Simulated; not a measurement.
# EuGeS4Li2, PBE: a self-consistent calculation at fixed positions

Program: an electronic-structure code (development build), plane waves with its own PAW datasets. The cell is strained, with displaced atoms. It was generated, and needn't be a real material.

## Input

Lengths are in Å, energies in eV and positions fractional. Keys for the starting density, mixing and convergence are left out.

```yaml
crystal:
  lattice:
    - [-3.134755, 3.155375, 3.695534]
    - [3.231308, -3.183717, 3.801745]
    - [3.093167, 3.14213, -3.719636]
  atoms:
    - { symbol: Eu, position: [0.987095, 0.99317, 0.993825] }
    - { symbol: Ge, position: [0.510252, 0.503579, 0.014613] }
    - { symbol: S, position: [0.443818, 0.462918, 0.602364] }
    - { symbol: S, position: [0.549671, 0.129089, 0.023773] }
    - { symbol: S, position: [0.86276, 0.872733, 0.409264] }
    - { symbol: S, position: [0.149512, 0.523797, 0.993653] }
    - { symbol: Li, position: [0.75233, 0.239578, 0.495808] }
    - { symbol: Li, position: [0.265537, 0.744963, 0.492408] }
kpoints:
  mp_grid: { grid: [4, 4, 4], shift: [0.0, 0.0, 0.5] }
magnetization:
  spin_polarized: false
scf:
  occupations: { method: fermi_dirac, width: 0.0479 }
  lower_state_search: "off"
hamiltonian:
  pseudopotentials: { kind: paw }
  xc: pbe
basis:
  ecutwfc: 420
```

## Result

- Free energy: -17080.9691 eV per cell, -2135.1211 eV per atom (its zero depends on the PAW datasets)
- Energy extrapolated to zero smearing: -17080.8894 eV per cell
- Valence electrons: 61
- k-points at the start of the run: 32
- Spin: not polarised

Electrons near each atom are the smooth valence density's integral over a sphere (radii in Å: Eu 1.40, Ge 1.40, S 1.32, Li 1.40). The spheres may overlap, only waves up to 11 Å⁻¹ are summed, and the values aren't ionic charges.

| Atom | Electrons |
|---|---|
| Eu 1 | 14.75 |
| Ge 2 | 13.70 |
| S 3 | 5.51 |
| S 4 | 5.44 |
| S 5 | 5.52 |
| S 6 | 5.59 |
| Li 7 | 3.19 |
| Li 8 | 3.03 |

Long-wave Fourier components of the smooth valence density, as its integral over the cell times exp(-iG·r), in electrons:

| h k l | d, Å | Re | Im |
|---|---|---|---|
| 0 1 0 | 4.895 | -1.07 | 0.41 |
| 0 1 -1 | 4.839 | -0.98 | -0.23 |
| 1 0 0 | 4.804 | -1.70 | 1.44 |
| 1 0 -1 | 4.772 | -2.13 | -0.30 |
| 1 -1 0 | 4.491 | 21.3 | 2.26 |
| 0 0 1 | 4.433 | 20.9 | -0.94 |
| 1 1 -1 | 3.748 | 11.4 | 0.87 |
| 1 -1 -1 | 3.161 | 14.8 | -0.25 |
| 1 -1 1 | 3.148 | 13.9 | -0.02 |
| 0 2 -1 | 2.911 | 22.8 | -6.77 |
| 1 1 0 | 2.880 | 21.9 | 8.69 |
| 2 0 -1 | 2.845 | 21.9 | -7.78 |
| 1 1 -2 | 2.844 | 20.9 | 8.65 |
| 1 -2 0 | 2.679 | 0.42 | -4.53 |

This state isn't known to be the ground state.
